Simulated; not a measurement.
# MnCd2, r2SCAN: a self-consistent calculation at fixed positions

Program: an electronic-structure code (development build), plane waves with its own PAW datasets. The cell is a known structure type with other elements put in, at an estimated volume. It was generated, and needn't be a real material.

## Input

Lengths are in Å, energies in eV and positions fractional. Keys for the starting density, mixing and convergence are left out.

```yaml
crystal:
  lattice:
    - [3.462688, 0.0, 0.0]
    - [-1.731344, 2.99878, 0.0]
    - [0.0, 0.0, 5.754419]
  atoms:
    - { symbol: Mn, position: [0.0, 0.0, 0.0] }
    - { symbol: Cd, position: [0.33333, 0.66667, 0.25] }
    - { symbol: Cd, position: [0.66667, 0.33333, 0.75] }
kpoints:
  mp_grid: { grid: [6, 6, 3], shift: [0.0, 0.0, 0.0] }
magnetization:
  spin_polarized: false
scf:
  occupations: { method: fermi_dirac }
  lower_state_search: "off"
hamiltonian:
  pseudopotentials: { kind: paw }
  xc: r2scan
basis:
  ecutwfc: 500
```

## Result

- Free energy: -20435.9818 eV per cell, -6811.9939 eV per atom (its zero depends on the PAW datasets)
- Energy extrapolated to zero smearing: -20435.8833 eV per cell
- Valence electrons: 55
- k-points at the start of the run: 17
- Spin: not polarised

Electrons near each atom are the smooth valence density's integral over a sphere (radii in Å: Mn 1.40, Cd 1.40). The spheres may overlap, only waves up to 11 Å⁻¹ are summed, and the values aren't ionic charges.

| Atom | Electrons |
|---|---|
| Mn 1 | 14.75 |
| Cd 2 | 18.94 |
| Cd 3 | 18.94 |

Long-wave Fourier components of the smooth valence density, as its integral over the cell times exp(-iG·r), in electrons:

| h k l | d, Å | Re | Im |
|---|---|---|---|
| 0 0 1 | 5.754 | 13.5 | 0.00 |
| 0 1 0 | 2.999 | -2.98 | 0.00 |
| 1 0 0 | 2.999 | -2.98 | 0.00 |
| 1 -1 0 | 2.999 | -2.98 | 0.00 |
| 0 0 2 | 2.877 | -16.1 | 0.00 |
| 0 1 1 | 2.659 | 30.8 | 0.00 |
| 0 1 -1 | 2.659 | -11.7 | 0.00 |
| 1 0 1 | 2.659 | -11.7 | 0.00 |
| 1 0 -1 | 2.659 | 30.8 | 0.00 |
| 1 -1 1 | 2.659 | 30.8 | 0.00 |
| 1 -1 -1 | 2.659 | -11.7 | 0.00 |
| 0 1 2 | 2.076 | 17.5 | 0.00 |
| 0 1 -2 | 2.076 | 17.4 | 0.00 |
| 1 0 2 | 2.076 | 17.4 | 0.00 |

This state isn't known to be the ground state.
